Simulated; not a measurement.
# Mo2P2O10, PBE: a self-consistent calculation at fixed positions

Program: an electronic-structure code (development build), plane waves with its own PAW datasets. The cell matches entry 4000897 of the Crystallography Open Database, at 1.044 times its volume per atom.

## Input

Lengths are in Å, energies in eV and positions fractional. Keys for the starting density, mixing and convergence are left out.

```yaml
crystal:
  lattice:
    - [3.755565, 3.658413, 0.0]
    - [3.755565, -3.658413, 0.0]
    - [3.509972, 0.0, -6.506319]
  atoms:
    - { symbol: Mo, position: [0.7413, 0.2587, 0.5] }
    - { symbol: Mo, position: [0.2587, 0.7413, 0.0] }
    - { symbol: P, position: [0.84884, 0.61936, 0.7769] }
    - { symbol: P, position: [0.61936, 0.84884, 0.2769] }
    - { symbol: O, position: [0.06938, 0.41242, 0.2719] }
    - { symbol: O, position: [0.41242, 0.06938, 0.7719] }
    - { symbol: O, position: [0.91114, 0.87586, 0.5856] }
    - { symbol: O, position: [0.87586, 0.91114, 0.0856] }
    - { symbol: O, position: [0.09466, 0.54734, 0.8585] }
    - { symbol: O, position: [0.54734, 0.09466, 0.3585] }
    - { symbol: O, position: [0.7976, 0.3784, 0.72023] }
    - { symbol: O, position: [0.3784, 0.7976, 0.22023] }
    - { symbol: O, position: [0.5537, 0.5449, 0.9492] }
    - { symbol: O, position: [0.5449, 0.5537, 0.4492] }
kpoints:
  mp_grid: { grid: [4, 4, 3], shift: [0.0, 0.0, 0.0] }
magnetization:
  spin_polarized: false
scf:
  occupations: { method: fermi_dirac }
  lower_state_search: "off"
hamiltonian:
  pseudopotentials: { kind: paw }
  xc: pbe
basis:
  ecutwfc: 420
```

## Result

- Free energy: -17098.2565 eV per cell, -1221.3040 eV per atom (its zero depends on the PAW datasets)
- Energy extrapolated to zero smearing: -17098.1188 eV per cell
- Valence electrons: 98
- k-points at the start of the run: 17
- Spin: not polarised

Electrons near each atom are the smooth valence density's integral over a sphere (radii in Å: Mo 1.40, P 1.39, O 0.95). The spheres may overlap, only waves up to 11 Å⁻¹ are summed, and the values aren't ionic charges.

| Atom | Electrons |
|---|---|
| Mo 1 | 13.11 |
| Mo 2 | 13.11 |
| P 3 | 9.40 |
| P 4 | 9.40 |
| O 5 | 5.62 |
| O 6 | 5.62 |
| O 7 | 5.87 |
| O 8 | 5.87 |
| O 9 | 5.82 |
| O 10 | 5.82 |
| O 11 | 5.94 |
| O 12 | 5.94 |
| O 13 | 5.92 |
| O 14 | 5.92 |

Long-wave Fourier components of the smooth valence density, as the integral over the cell of the density times exp(-iG·r), in electrons:

| h k l | d, Å | Re | Im |
|---|---|---|---|
| 0 1 0 | 4.905 | -6.14 | 9.32 |
| 1 0 0 | 4.905 | -6.14 | 9.32 |
| 0 1 1 | 4.816 | 0.83 | 16.6 |
| 1 0 1 | 4.816 | -0.83 | -16.6 |
| 1 -1 0 | 3.658 | -21.2 | 0.00 |
| 0 1 -1 | 3.385 | -7.19 | 25.6 |
| 1 0 -1 | 3.385 | 7.19 | -25.6 |
| 1 1 0 | 3.305 | 11.6 | 0.65 |
| 0 1 2 | 3.299 | 2.95 | -5.83 |
| 1 0 2 | 3.299 | 2.95 | -5.83 |
| 0 0 2 | 3.253 | 5.02 | 6.68 |
| 1 1 2 | 3.199 | 33.8 | -0.26 |
| 1 -1 -1 | 3.189 | -14.4 | 4.03 |
| 1 -1 1 | 3.189 | 14.4 | 4.03 |

This state isn't known to be the ground state.
